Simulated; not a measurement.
# CuNiSb2Ag, r2SCANh: a self-consistent calculation at fixed positions

Program: an electronic-structure code (development build), plane waves with its own PAW datasets. The cell is a crystal's, with a point defect. It was generated, and needn't be a real material.

## Input

Lengths are in Å, energies in eV and positions fractional. Keys for the starting density, mixing and convergence are left out.

```yaml
crystal:
  lattice:
    - [4.441847, 0.019498, 0.054575]
    - [-2.204038, 3.712284, -0.009962]
    - [0.069222, 0.025375, 5.57234]
  atoms:
    - { symbol: Cu, position: [0.075253, 0.051613, 0.982529], spin: 1.0 }
    - { symbol: Ni, position: [0.078097, 0.042356, 0.535524], spin: 2.0 }
    - { symbol: Sb, position: [0.34212, 0.656531, 0.21945] }
    - { symbol: Sb, position: [0.66872, 0.315017, 0.642688] }
    - { symbol: Ag, position: [0.707472, 0.364172, 0.18816] }
kpoints:
  mp_grid: { grid: [3, 3, 2], shift: [0, 0, 0] }
magnetization:
  spin_polarized: true
scf:
  occupations: { method: fermi_dirac }
hamiltonian:
  pseudopotentials: { kind: paw }
  xc: r2scanh
basis:
  ecutwfc: 500
```

## Result

The hybrid ran on the mesh above. Its free energy and density were then corrected to a 5×5×3 mesh, by adding the change that an r2SCAN run showed between the two meshes.

- Free energy: -33073.8387 eV per cell, -6614.7677 eV per atom (its zero depends on the PAW datasets)
- Valence electrons: 86
- k-points at the start of the run: 10
- Spin: collinear
- Total spin moment of the cell: about -0.4 μB

Electrons near each atom are the smooth valence density's integral over a sphere (radii in Å: Cu 1.40, Ni 1.38, Sb 1.40, Ag 1.40). The spheres may overlap, only waves up to 11 Å⁻¹ are summed, and the values aren't ionic charges. The spin moments are the program's own, from other spheres that don't overlap.

| Atom | Electrons | Spin moment, μB |
|---|---|---|
| Cu 1 | 18.48 | -0.01 |
| Ni 2 | 17.68 | -0.26 |
| Sb 3 | 13.33 | -0.03 |
| Sb 4 | 13.19 | -0.01 |
| Ag 5 | 18.57 | -0.01 |

Long-wave Fourier components of the smooth valence density, as its integral over the cell times exp(-iG·r), in electrons:

| h k l | d, Å | Re | Im |
|---|---|---|---|
| 0 0 1 | 5.571 | 2.14 | -12.3 |
| 1 0 0 | 3.828 | 12.8 | -0.03 |
| 1 -1 0 | 3.799 | 11.9 | -16.5 |
| 0 1 0 | 3.722 | 10.1 | -20.7 |
| 1 0 1 | 3.194 | 1.75 | 6.84 |
| 1 -1 1 | 3.163 | 6.35 | 13.5 |
| 1 0 -1 | 3.118 | 1.65 | -10.8 |
| 1 -1 -1 | 3.115 | -3.42 | -7.58 |
| 0 1 1 | 3.108 | 5.27 | 16.4 |
| 0 1 -1 | 3.082 | -7.26 | -12.6 |
| 0 0 2 | 2.785 | 7.53 | -22.3 |
| 1 0 2 | 2.281 | 35.3 | -8.97 |
| 1 -1 2 | 2.264 | 20.2 | 3.60 |
| 0 1 2 | 2.240 | 20.6 | 0.87 |

This state isn't known to be the ground state.
